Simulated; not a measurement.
# Br16Be8, r2SCAN: a self-consistent calculation at fixed positions

Program: an electronic-structure code (development build), plane waves with its own PAW datasets. The cell is disordered. It was generated, and needn't be a real material.

## Input

Lengths are in Å, energies in eV and positions fractional. Keys for the starting density, mixing and convergence are left out.

```yaml
crystal:
  lattice:
    - [7.539549, 1.110719, -1.244892]
    - [0.444205, 9.867038, -0.61827]
    - [0.200474, 0.290371, 9.359549]
  atoms:
    - { symbol: Br, position: [0.655863, 0.165347, 0.644611] }
    - { symbol: Br, position: [0.067819, 0.427296, 0.554883] }
    - { symbol: Br, position: [0.751655, 0.46354, 0.029503] }
    - { symbol: Br, position: [0.548387, 0.027826, 0.331999] }
    - { symbol: Br, position: [0.59412, 0.071034, 0.975056] }
    - { symbol: Br, position: [0.429449, 0.37362, 0.841691] }
    - { symbol: Br, position: [0.377464, 0.612053, 0.094861] }
    - { symbol: Br, position: [0.115962, 0.64714, 0.333145] }
    - { symbol: Br, position: [0.606336, 0.750663, 0.865094] }
    - { symbol: Br, position: [0.063132, 0.131292, 0.670964] }
    - { symbol: Br, position: [0.183216, 0.848063, 0.844905] }
    - { symbol: Br, position: [0.727899, 0.752361, 0.195641] }
    - { symbol: Br, position: [0.190726, 0.071167, 0.102535] }
    - { symbol: Br, position: [0.411577, 0.342816, 0.395118] }
    - { symbol: Br, position: [0.413699, 0.944075, 0.617074] }
    - { symbol: Br, position: [0.831544, 0.201479, 0.23984] }
    - { symbol: Be, position: [0.736416, 0.494041, 0.700044] }
    - { symbol: Be, position: [0.056975, 0.374039, 0.867672] }
    - { symbol: Be, position: [0.113564, 0.377001, 0.169301] }
    - { symbol: Be, position: [0.856678, 0.776932, 0.57923] }
    - { symbol: Be, position: [0.708599, 0.488264, 0.377407] }
    - { symbol: Be, position: [0.990974, 0.662678, 0.985243] }
    - { symbol: Be, position: [0.371468, 0.582679, 0.604611] }
    - { symbol: Be, position: [0.461037, 0.739636, 0.387085] }
kpoints:
  mp_grid: { grid: [3, 2, 2], shift: [0.0, 0.5, 0.0] }
magnetization:
  spin_polarized: false
scf:
  occupations: { method: cold, width: 0.1032 }
  lower_state_search: "off"
hamiltonian:
  pseudopotentials: { kind: paw }
  xc: r2scan
basis:
  ecutwfc: 500
```

## Result

- Free energy: -45413.4894 eV per cell, -1892.2287 eV per atom (its zero depends on the PAW datasets)
- Energy extrapolated to zero smearing: -45413.4959 eV per cell
- Valence electrons: 128
- k-points at the start of the run: 6
- Spin: not polarised

Electrons near each atom are the smooth valence density's integral over a sphere (radii in Å: Br 1.40, Be 1.31). The spheres may overlap, only waves up to 11 Å⁻¹ are summed, and the values aren't ionic charges.

| Atom | Electrons |
|---|---|
| Br 1 | 5.84 |
| Br 2 | 5.94 |
| Br 3 | 5.93 |
| Br 4 | 5.85 |
| Br 5 | 5.84 |
| Br 6 | 5.92 |
| Br 7 | 5.95 |
| Br 8 | 5.98 |
| Br 9 | 5.90 |
| Br 10 | 5.88 |
| Br 11 | 5.89 |
| Br 12 | 5.97 |
| Br 13 | 5.85 |
| Br 14 | 5.95 |
| Br 15 | 5.86 |
| Br 16 | 5.88 |
| Be 17 | 0.94 |
| Be 18 | 0.96 |
| Be 19 | 0.85 |
| Be 20 | 0.84 |
| Be 21 | 0.86 |
| Be 22 | 0.83 |
| Be 23 | 0.88 |
| Be 24 | 0.90 |

Long-wave Fourier components of the smooth valence density, as its integral over the cell times exp(-iG·r), in electrons:

| h k l | d, Å | Re | Im |
|---|---|---|---|
| 0 1 0 | 9.702 | 1.05 | -4.87 |
| 0 0 1 | 9.279 | 5.72 | -1.44 |
| 1 0 0 | 7.503 | -14.9 | -0.67 |
| 0 1 -1 | 6.719 | -3.82 | 3.12 |
| 0 1 1 | 6.693 | 1.96 | 14.4 |
| 1 1 0 | 6.590 | -3.60 | -0.83 |
| 1 0 -1 | 6.253 | -10.2 | 7.52 |
| 1 1 -1 | 5.703 | 1.27 | -12.3 |
| 1 0 1 | 5.490 | 0.73 | 3.47 |
| 1 -1 0 | 5.444 | -9.22 | 2.91 |
| 1 1 1 | 5.095 | 13.2 | -6.32 |
| 1 -1 -1 | 4.900 | 5.68 | -6.28 |
| 0 2 0 | 4.851 | 1.32 | -7.30 |
| 0 0 2 | 4.640 | -3.32 | -2.84 |

This state isn't known to be the ground state.
